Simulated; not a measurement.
# KF6RhRb2, r2SCAN: a self-consistent calculation at fixed positions

Program: an electronic-structure code (development build), plane waves with its own PAW datasets. The cell matches entry 1539954 of the Crystallography Open Database, at 1.049 times its volume per atom.

## Input

Lengths are in Å, energies in eV and positions fractional. Keys for the starting density, mixing and convergence are left out.

```yaml
crystal:
  lattice:
    - [0.0, 4.508835, 4.508835]
    - [4.508835, 0.0, 4.508835]
    - [4.508835, 4.508835, 0.0]
  atoms:
    - { symbol: K, position: [0.5, 0.5, 0.5] }
    - { symbol: F, position: [0.776, 0.224, 0.224] }
    - { symbol: F, position: [0.224, 0.776, 0.224] }
    - { symbol: F, position: [0.224, 0.776, 0.776] }
    - { symbol: F, position: [0.776, 0.224, 0.776] }
    - { symbol: F, position: [0.224, 0.224, 0.776] }
    - { symbol: F, position: [0.776, 0.776, 0.224] }
    - { symbol: Rh, position: [0.0, 0.0, 0.0] }
    - { symbol: Rb, position: [0.25, 0.25, 0.25] }
    - { symbol: Rb, position: [0.75, 0.75, 0.75] }
kpoints:
  mp_grid: { grid: [4, 4, 4], shift: [0.0, 0.0, 0.0] }
magnetization:
  spin_polarized: true
  magnetic_field: 59.54
scf:
  occupations: { method: fermi_dirac }
hamiltonian:
  pseudopotentials: { kind: paw }
  xc: r2scan
basis:
  ecutwfc: 500
```

## Result

- Free energy: -19381.0816 eV per cell, -1938.1082 eV per atom (its zero depends on the PAW datasets)
- Energy extrapolated to zero smearing: -19381.0815 eV per cell
- Valence electrons: 86
- k-points at the start of the run: 8
- Spin: collinear, with every site's spin moment under 0.01 μB

Electrons near each atom are the smooth valence density's integral over a sphere (radii in Å: K 1.40, F 0.96, Rh 1.40, Rb 1.40). The spheres may overlap, only waves up to 11 Å⁻¹ are summed, and the values aren't ionic charges.

| Atom | Electrons |
|---|---|
| K 1 | 7.93 |
| F 2 | 6.71 |
| F 3 | 6.71 |
| F 4 | 6.71 |
| F 5 | 6.71 |
| F 6 | 6.71 |
| F 7 | 6.71 |
| Rh 8 | 16.37 |
| Rb 9 | 7.43 |
| Rb 10 | 7.43 |

Long-wave Fourier components of the smooth valence density, as its integral over the cell times exp(-iG·r), in electrons:

| h k l | d, Å | Re | Im |
|---|---|---|---|
| 0 0 1 | 5.206 | 13.4 | 0.00 |
| 0 1 0 | 5.206 | 13.4 | 0.00 |
| 1 0 0 | 5.206 | 13.4 | 0.00 |
| 1 1 1 | 5.206 | 13.4 | 0.00 |
| 0 1 1 | 4.509 | 21.3 | 0.00 |
| 1 0 1 | 4.509 | 21.3 | 0.00 |
| 1 1 0 | 4.509 | 21.3 | 0.00 |
| 1 2 1 | 3.188 | 15.1 | 0.00 |
| 2 1 1 | 3.188 | 15.1 | 0.00 |
| 0 1 -1 | 3.188 | 15.1 | 0.00 |
| 1 0 -1 | 3.188 | 15.1 | 0.00 |
| 1 1 2 | 3.188 | 15.1 | 0.00 |
| 1 -1 0 | 3.188 | 15.1 | 0.00 |
| 0 1 2 | 2.719 | 3.52 | 0.00 |

This state isn't known to be the ground state.
